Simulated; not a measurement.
# Ca4Sb4Cu4, PBE: a self-consistent calculation at fixed positions

Program: an electronic-structure code (development build), plane waves with its own PAW datasets. The cell is strained, with displaced atoms. It was generated, and needn't be a real material.

## Input

Lengths are in Å, energies in eV and positions fractional. Keys for the starting density, mixing and convergence are left out.

```yaml
crystal:
  lattice:
    - [6.558892, 3.794375, -0.076538]
    - [-2.192968, 3.805929, 0.006061]
    - [4.300347, -0.036608, 8.097236]
  atoms:
    - { symbol: Ca, position: [0.017234, 0.005352, 0.983709] }
    - { symbol: Ca, position: [0.519762, 0.457024, 0.979113] }
    - { symbol: Ca, position: [0.237758, 0.758112, 0.512103] }
    - { symbol: Ca, position: [0.755742, 0.217806, 0.480844] }
    - { symbol: Sb, position: [0.310275, 0.375591, 0.731248] }
    - { symbol: Sb, position: [0.771369, 0.862608, 0.764295] }
    - { symbol: Sb, position: [0.198677, 0.125108, 0.2363] }
    - { symbol: Sb, position: [0.70157, 0.663449, 0.27114] }
    - { symbol: Cu, position: [0.035121, 0.630502, 0.257013] }
    - { symbol: Cu, position: [0.55581, 0.146571, 0.247385] }
    - { symbol: Cu, position: [0.447158, 0.82435, 0.724481] }
    - { symbol: Cu, position: [0.97248, 0.32453, 0.726887] }
kpoints:
  mp_grid: { grid: [3, 4, 3], shift: [0.0, 0.0, 0.5] }
magnetization:
  spin_polarized: false
scf:
  occupations: { method: fermi_dirac }
  lower_state_search: "off"
hamiltonian:
  pseudopotentials: { kind: paw }
  xc: pbe
basis:
  ecutwfc: 420
```

## Result

- Free energy: -59712.8735 eV per cell, -4976.0728 eV per atom (its zero depends on the PAW datasets)
- Energy extrapolated to zero smearing: -59712.8417 eV per cell
- Valence electrons: 176
- k-points at the start of the run: 19
- Spin: not polarised

Electrons near each atom are the smooth valence density's integral over a sphere (radii in Å: Ca 1.40, Sb 1.40, Cu 1.40). The spheres may overlap, only waves up to 11 Å⁻¹ are summed, and the values aren't ionic charges.

| Atom | Electrons |
|---|---|
| Ca 1 | 8.45 |
| Ca 2 | 8.46 |
| Ca 3 | 8.47 |
| Ca 4 | 8.54 |
| Sb 5 | 13.49 |
| Sb 6 | 13.34 |
| Sb 7 | 13.33 |
| Sb 8 | 13.40 |
| Cu 9 | 18.73 |
| Cu 10 | 18.57 |
| Cu 11 | 18.81 |
| Cu 12 | 18.58 |

Long-wave Fourier components of the smooth valence density, as the integral over the cell of the density times exp(-iG·r), in electrons:

| h k l | d, Å | Re | Im |
|---|---|---|---|
| 0 0 1 | 8.137 | -7.14 | 1.28 |
| 1 0 0 | 6.922 | -0.56 | 0.55 |
| 1 0 1 | 6.816 | 5.55 | -2.73 |
| 1 0 -1 | 4.453 | -5.51 | 3.72 |
| 1 0 2 | 4.370 | -10.7 | 1.17 |
| 0 1 0 | 4.244 | 2.26 | -0.79 |
| 0 1 -1 | 4.238 | 3.32 | -1.61 |
| 0 0 2 | 4.069 | -79.5 | -4.64 |
| 1 1 0 | 3.803 | -16.2 | -0.52 |
| 1 -1 1 | 3.797 | -29.4 | -0.69 |
| 2 0 1 | 3.788 | -32.3 | -3.41 |
| 2 0 0 | 3.461 | 19.2 | -7.42 |
| 1 -1 0 | 3.457 | -10.3 | 6.51 |
| 1 1 -1 | 3.455 | -23.6 | -4.65 |

This state isn't known to be the ground state.
